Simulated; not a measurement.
# Cu2Hg4Ti2ErS2Sb, r2SCAN: a self-consistent calculation at fixed positions

Program: an electronic-structure code (development build), plane waves with its own PAW datasets. The cell is a stack of two films. It was generated, and needn't be a real material.

## Input

Lengths are in Å, energies in eV and positions fractional. Keys for the starting density, mixing and convergence are left out.

```yaml
crystal:
  lattice:
    - [4.300297, -0.005966, 0.022139]
    - [2.144979, 3.716526, 0.030925]
    - [0.081782, 0.084689, 15.78252]
  atoms:
    - { symbol: Cu, position: [0.90005, 0.198579, 0.034444] }
    - { symbol: Cu, position: [0.240027, 0.541083, 0.289202] }
    - { symbol: Hg, position: [0.238466, 0.52917, 0.095133] }
    - { symbol: Hg, position: [0.586982, 0.85055, 0.352464] }
    - { symbol: Hg, position: [0.560655, 0.859961, 0.156891] }
    - { symbol: Hg, position: [0.910786, 0.18555, 0.416154] }
    - { symbol: Ti, position: [0.892808, 0.195206, 0.223573] }
    - { symbol: Ti, position: [0.237484, 0.525321, 0.479321] }
    - { symbol: Er, position: [0.254788, 0.461027, 0.830753] }
    - { symbol: S, position: [0.580265, 0.808858, 0.744672] }
    - { symbol: S, position: [0.914348, 0.133377, 0.914053] }
    - { symbol: Sb, position: [0.929029, 0.125544, 0.609277] }
kpoints:
  mp_grid: { grid: [5, 5, 2], shift: [0.5, 0.5, 0.0] }
magnetization:
  spin_polarized: false
scf:
  occupations: { method: fermi_dirac, width: 0.0767 }
  lower_state_search: standard
hamiltonian:
  pseudopotentials: { kind: paw }
  xc: r2scan
basis:
  ecutwfc: 500
```

## Result

- Free energy: -93991.5820 eV per cell, -7832.6318 eV per atom (its zero depends on the PAW datasets)
- Energy extrapolated to zero smearing: -93991.3873 eV per cell
- Valence electrons: 191
- k-points at the start of the run: 26
- Spin: not polarised

Electrons near each atom are the smooth valence density's integral over a sphere (radii in Å: Cu 1.40, Hg 1.40, Ti 1.40, Er 1.40, S 1.32, Sb 1.40). The spheres may overlap, only waves up to 11 Å⁻¹ are summed, and the values aren't ionic charges.

| Atom | Electrons |
|---|---|
| Cu 1 | 19.01 |
| Cu 2 | 18.66 |
| Hg 3 | 18.85 |
| Hg 4 | 18.91 |
| Hg 5 | 18.98 |
| Hg 6 | 19.01 |
| Ti 7 | 10.82 |
| Ti 8 | 10.64 |
| Er 9 | 19.85 |
| S 10 | 5.28 |
| S 11 | 5.73 |
| Sb 12 | 12.86 |

Long-wave Fourier components of the smooth valence density, as its integral over the cell times exp(-iG·r), in electrons:

| h k l | d, Å | Re | Im |
|---|---|---|---|
| 0 0 1 | 15.781 | 6.36 | -51.3 |
| 0 0 2 | 7.891 | -6.65 | 8.04 |
| 0 0 3 | 5.260 | -5.52 | -25.2 |
| 0 0 4 | 3.945 | -23.7 | -26.2 |
| 1 0 0 | 3.728 | 17.2 | -11.6 |
| 0 1 0 | 3.719 | -11.2 | -15.8 |
| 1 1 0 | 3.718 | 18.0 | 13.0 |
| 1 1 1 | 3.631 | -6.94 | 9.77 |
| 1 0 1 | 3.631 | 3.95 | 0.07 |
| 0 1 1 | 3.629 | 1.89 | -8.09 |
| 1 0 -1 | 3.625 | -7.35 | -15.6 |
| 0 1 -1 | 3.611 | -23.0 | -0.14 |
| 1 1 -1 | 3.608 | 3.42 | 2.66 |
| 1 1 2 | 3.382 | 13.6 | -19.2 |

This state isn't known to be the ground state.
